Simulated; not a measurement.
# Pt2F8, HSE06: a self-consistent calculation at fixed positions

Program: an electronic-structure code (development build), plane waves with its own PAW datasets. The cell is strained, with displaced atoms. It was generated, and needn't be a real material.

## Input

Lengths are in Å, energies in eV and positions fractional. Keys for the starting density, mixing and convergence are left out.

```yaml
crystal:
  lattice:
    - [-0.044955, 4.803971, 2.956249]
    - [0.035941, -4.630986, 2.675087]
    - [4.708799, -0.128274, -2.823235]
  atoms:
    - { symbol: Pt, position: [0.002301, 0.009927, 0.998913] }
    - { symbol: Pt, position: [0.750488, 0.253936, 0.494859] }
    - { symbol: F, position: [0.287115, 0.00972, 0.322087] }
    - { symbol: F, position: [0.682193, 0.958536, 0.691168] }
    - { symbol: F, position: [0.70062, 0.935609, 0.182179] }
    - { symbol: F, position: [0.756288, 0.524994, 0.795367] }
    - { symbol: F, position: [0.784035, 0.493054, 0.353453] }
    - { symbol: F, position: [0.180547, 0.453582, 0.675033] }
    - { symbol: F, position: [0.212386, 0.433911, 0.20246] }
    - { symbol: F, position: [0.231363, 0.031302, 0.810066] }
kpoints:
  mp_grid: { grid: [3, 3, 2], shift: [0, 0, 0] }
magnetization:
  spin_polarized: false
scf:
  occupations: { method: fermi_dirac }
hamiltonian:
  pseudopotentials: { kind: paw }
  xc: hse06
basis:
  ecutwfc: 420
```

## Result

The hybrid ran on the mesh above. Its free energy and density were then corrected to a 4×4×4 mesh, by adding the change that a PBE run showed between the two meshes.

- Free energy: -31503.6468 eV per cell, -3150.3647 eV per atom (its zero depends on the PAW datasets)
- Valence electrons: 92
- k-points at the start of the run: 10
- Spin: not polarised

Electrons near each atom are the smooth valence density's integral over a sphere (radii in Å: Pt 1.40, F 0.96). The spheres may overlap, only waves up to 11 Å⁻¹ are summed, and the values aren't ionic charges.

| Atom | Electrons |
|---|---|
| Pt 1 | 17.52 |
| Pt 2 | 18.38 |
| F 3 | 6.73 |
| F 4 | 6.77 |
| F 5 | 6.73 |
| F 6 | 6.78 |
| F 7 | 7.08 |
| F 8 | 6.71 |
| F 9 | 6.78 |
| F 10 | 6.72 |

Long-wave Fourier components of the smooth valence density, as the integral over the cell of the density times exp(-iG·r), in electrons:

| h k l | d, Å | Re | Im |
|---|---|---|---|
| 1 -1 0 | 4.710 | -0.24 | 0.80 |
| 0 0 1 | 4.704 | -3.17 | 0.65 |
| 1 0 -1 | 4.410 | 13.9 | -15.7 |
| 1 0 0 | 4.369 | 14.1 | 13.1 |
| 0 1 0 | 4.219 | 12.8 | -15.3 |
| 0 1 -1 | 4.197 | 17.1 | 13.2 |
| 1 -1 -1 | 3.358 | 25.1 | 0.71 |
| 1 -1 1 | 3.300 | 27.3 | 4.05 |
| 1 1 -1 | 2.812 | -0.32 | 0.65 |
| 2 -1 -1 | 2.709 | 6.79 | 8.41 |
| 2 -1 0 | 2.685 | 10.2 | -12.1 |
| 1 0 -2 | 2.664 | 10.2 | 9.64 |
| 1 0 1 | 2.638 | 8.05 | -8.56 |
| 0 1 1 | 2.617 | 11.1 | 9.08 |

This state isn't known to be the ground state.
